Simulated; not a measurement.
# As2Mg2Na2, r2SCAN: a self-consistent calculation at fixed positions

Program: an electronic-structure code (development build), plane waves with its own PAW datasets. The cell matches entry 8103917 of the Crystallography Open Database, at 1.013 times its volume per atom.

## Input

Lengths are in Å, energies in eV and positions fractional. Keys for the starting density, mixing and convergence are left out.

```yaml
crystal:
  lattice:
    - [4.436154, 0.0, 0.0]
    - [0.0, 4.436154, 0.0]
    - [0.0, 0.0, 7.160918]
  atoms:
    - { symbol: As, position: [0.25, 0.25, 0.21441] }
    - { symbol: As, position: [0.75, 0.75, 0.78559] }
    - { symbol: Mg, position: [0.75, 0.25, 0.0] }
    - { symbol: Mg, position: [0.25, 0.75, 0.0] }
    - { symbol: Na, position: [0.25, 0.25, 0.63048] }
    - { symbol: Na, position: [0.75, 0.75, 0.36952] }
kpoints:
  mp_grid: { grid: [4, 4, 3], shift: [0.5, 0.5, 0.0] }
magnetization:
  spin_polarized: false
scf:
  occupations: { method: fermi_dirac, width: 0.051 }
  lower_state_search: "off"
hamiltonian:
  pseudopotentials: { kind: paw }
  xc: r2scan
basis:
  ecutwfc: 500
```

## Result

- Free energy: -16563.9828 eV per cell, -2760.6638 eV per atom (its zero depends on the PAW datasets)
- Energy extrapolated to zero smearing: -16563.9828 eV per cell
- Valence electrons: 68
- k-points at the start of the run: 6
- Spin: not polarised

Electrons near each atom are the smooth valence density's integral over a sphere (radii in Å: As 1.40, Mg 1.40, Na 1.40). The spheres may overlap, only waves up to 11 Å⁻¹ are summed, and the values aren't ionic charges.

| Atom | Electrons |
|---|---|
| As 1 | 14.17 |
| As 2 | 14.17 |
| Mg 3 | 9.00 |
| Mg 4 | 9.00 |
| Na 5 | 8.19 |
| Na 6 | 8.19 |

Long-wave Fourier components of the smooth valence density, as its integral over the cell times exp(-iG·r), in electrons:

| h k l | d, Å | Re | Im |
|---|---|---|---|
| 0 0 1 | 7.161 | 13.2 | 0.00 |
| 0 1 1 | 3.771 | -12.2 | 0.00 |
| 0 1 -1 | 3.771 | 12.2 | 0.00 |
| 1 0 1 | 3.771 | -12.2 | 0.00 |
| 1 0 -1 | 3.771 | 12.2 | 0.00 |
| 0 0 2 | 3.580 | -6.15 | 0.00 |
| 1 1 0 | 3.137 | -19.9 | 0.00 |
| 1 -1 0 | 3.137 | 19.9 | 0.00 |
| 1 1 1 | 2.873 | 18.4 | 0.00 |
| 1 1 -1 | 2.873 | 18.4 | 0.00 |
| 1 -1 1 | 2.873 | -18.4 | 0.00 |
| 1 -1 -1 | 2.873 | -18.4 | 0.00 |
| 0 1 2 | 2.786 | -21.2 | 0.00 |
| 0 1 -2 | 2.786 | 21.2 | 0.00 |

This state isn't known to be the ground state.
